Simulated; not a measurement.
# S4N4C4Ca2, PBE: a self-consistent calculation at fixed positions

Program: an electronic-structure code (development build), plane waves with its own PAW datasets. The cell is strained, with displaced atoms. It was generated, and needn't be a real material.

## Input

Lengths are in Å, energies in eV and positions fractional. Keys for the starting density, mixing and convergence are left out.

```yaml
crystal:
  lattice:
    - [4.975925, 3.175648, 0.072918]
    - [4.846615, -2.982066, -0.04067]
    - [0.088664, -0.136904, -7.959356]
  atoms:
    - { symbol: S, position: [0.732626, 0.859826, 0.323904] }
    - { symbol: S, position: [0.148538, 0.266209, 0.180677] }
    - { symbol: S, position: [0.269702, 0.137295, 0.672165] }
    - { symbol: S, position: [0.858806, 0.731405, 0.828352] }
    - { symbol: "N", position: [0.770492, 0.338822, 0.553247] }
    - { symbol: "N", position: [0.655552, 0.23369, 0.947336] }
    - { symbol: "N", position: [0.228015, 0.652163, 0.454195] }
    - { symbol: "N", position: [0.353246, 0.756671, 0.051569] }
    - { symbol: C, position: [0.974899, 0.256364, 0.60732] }
    - { symbol: C, position: [0.74325, 0.024944, 0.899082] }
    - { symbol: C, position: [0.019446, 0.738426, 0.397088] }
    - { symbol: C, position: [0.255573, 0.979235, 0.100043] }
    - { symbol: Ca, position: [0.595649, 0.401584, 0.246619] }
    - { symbol: Ca, position: [0.414078, 0.596356, 0.75208] }
kpoints:
  mp_grid: { grid: [4, 4, 3], shift: [0.0, 0.5, 0.5] }
magnetization:
  spin_polarized: false
scf:
  occupations: { method: fermi_dirac }
  lower_state_search: "off"
hamiltonian:
  pseudopotentials: { kind: paw }
  xc: pbe
basis:
  ecutwfc: 420
```

## Result

- Free energy: -9786.9450 eV per cell, -699.0675 eV per atom (its zero depends on the PAW datasets)
- Energy extrapolated to zero smearing: -9786.9450 eV per cell
- Valence electrons: 80
- k-points at the start of the run: 24
- Spin: not polarised

Electrons near each atom are the smooth valence density's integral over a sphere (radii in Å: S 1.32, N 1.02, C 1.06, Ca 1.40). The spheres may overlap, only waves up to 11 Å⁻¹ are summed, and the values aren't ionic charges.

| Atom | Electrons |
|---|---|
| S 1 | 5.72 |
| S 2 | 5.68 |
| S 3 | 5.68 |
| S 4 | 5.69 |
| N 5 | 5.38 |
| N 6 | 5.43 |
| N 7 | 5.30 |
| N 8 | 5.26 |
| C 9 | 4.90 |
| C 10 | 4.96 |
| C 11 | 4.82 |
| C 12 | 4.70 |
| Ca 13 | 8.38 |
| Ca 14 | 8.38 |

Long-wave Fourier components of the smooth valence density, as the integral over the cell of the density times exp(-iG·r), in electrons:

| h k l | d, Å | Re | Im |
|---|---|---|---|
| 0 0 1 | 7.956 | 0.26 | 0.17 |
| 1 0 0 | 5.311 | -6.47 | 0.54 |
| 0 1 0 | 5.119 | -6.09 | -0.21 |
| 1 1 0 | 4.908 | 14.7 | 0.00 |
| 1 0 -1 | 4.471 | -8.54 | 0.47 |
| 0 1 1 | 4.374 | 5.89 | 0.24 |
| 1 0 1 | 4.365 | -7.49 | 0.23 |
| 0 1 -1 | 4.239 | 7.75 | 0.19 |
| 1 1 1 | 4.194 | 1.32 | 0.45 |
| 1 1 -1 | 4.160 | -0.38 | -0.62 |
| 0 0 2 | 3.978 | -6.07 | -0.25 |
| 1 0 -2 | 3.224 | 18.1 | -0.62 |
| 0 1 2 | 3.195 | -5.21 | 0.49 |
| 1 0 2 | 3.145 | -4.53 | 0.03 |

This state isn't known to be the ground state.
